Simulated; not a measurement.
# TeMnF6, PBEsol with spin-orbit coupling: a self-consistent calculation at fixed positions

Program: an electronic-structure code (development build), plane waves with its own PAW datasets. The cell is a known structure type with other elements put in, then strained and with its atoms displaced. It was generated, and needn't be a real material.

## Input

Lengths are in Å, energies in eV and positions fractional. Keys for the starting density, mixing and convergence are left out.

```yaml
crystal:
  lattice:
    - [2.606998, 4.744298, -0.02865]
    - [-2.886944, 4.905925, -0.098292]
    - [0.153972, -3.280576, 4.887488]
  atoms:
    - { symbol: Te, position: [0.954615, 0.048637, 0.042824] }
    - { symbol: Mn, position: [0.486608, 0.492589, 0.493211], spin: 4.5, spin_axis: [0.48158, 0.87639, -0.00529] }
    - { symbol: F, position: [0.407062, 0.803306, 0.233388] }
    - { symbol: F, position: [0.006613, 0.382555, 0.2376] }
    - { symbol: F, position: [0.784531, 0.015613, 0.228406] }
    - { symbol: F, position: [0.615049, 0.172695, 0.767494] }
    - { symbol: F, position: [0.997817, 0.573062, 0.768742] }
    - { symbol: F, position: [0.224557, 0.02071, 0.798472] }
kpoints:
  mp_grid: { grid: [4, 4, 4], shift: [0.5, 0.5, 0.5] }
magnetization:
  noncollinear: true
  spin_orbit: true
scf:
  occupations: { method: gaussian, width: 0.2665 }
hamiltonian:
  pseudopotentials: { kind: paw_fr }
  xc: pbesol
basis:
  ecutwfc: 420
```

## Result

- Free energy: -15570.8386 eV per cell, -1946.3548 eV per atom (its zero depends on the PAW datasets)
- Energy extrapolated to zero smearing: -15570.8371 eV per cell
- Valence electrons: 73
- k-points at the start of the run: 64
- Spin: spinor wavefunctions
- Total spin moment of the cell: about (2.4, 4.4, 0.0) μB

Electrons near each atom are the smooth valence density's integral over a sphere (radii in Å: Te 1.40, Mn 1.40, F 0.96). The spheres may overlap, only waves up to 11 Å⁻¹ are summed, and the values aren't ionic charges. The spin moments are the program's own, under a smooth weight round each atom that overlaps its neighbours', so an atom can show some of a neighbour's spin and they needn't add up to the total.

| Atom | Electrons | Spin moment (x, y, z), μB |
|---|---|---|
| Te 1 | 15.07 | 0.00, 0.00, 0.00 |
| Mn 2 | 13.26 | 2.09, 3.81, -0.02 |
| F 3 | 6.64 | 0.01, 0.02, 0.00 |
| F 4 | 6.83 | 0.02, 0.03, 0.00 |
| F 5 | 6.75 | 0.02, 0.04, 0.00 |
| F 6 | 6.74 | 0.01, 0.02, 0.00 |
| F 7 | 6.61 | 0.02, 0.03, 0.00 |
| F 8 | 6.60 | 0.01, 0.03, 0.00 |

Long-wave Fourier components of the smooth valence density, as its integral over the cell times exp(-iG·r), in electrons:

| h k l | d, Å | Re | Im |
|---|---|---|---|
| 0 0 1 | 4.843 | 4.92 | -3.76 |
| 1 1 -1 | 4.608 | 6.09 | 3.61 |
| 0 1 0 | 4.588 | 6.63 | -6.44 |
| 1 0 0 | 4.442 | 4.30 | 2.56 |
| 0 1 -1 | 4.123 | 20.6 | -0.29 |
| 1 1 0 | 3.969 | 17.3 | -0.45 |
| 1 0 -1 | 3.904 | 17.4 | 4.88 |
| 1 1 -2 | 2.936 | 21.4 | 6.44 |
| 1 0 1 | 2.875 | 22.8 | 0.77 |
| 0 1 1 | 2.869 | 23.2 | -4.47 |
| 1 2 -1 | 2.844 | 2.83 | 0.16 |
| 1 -1 0 | 2.743 | 1.65 | 7.80 |
| 2 1 -1 | 2.704 | 8.34 | 7.47 |
| 0 1 -2 | 2.537 | -7.35 | 2.87 |

This state isn't known to be the ground state.
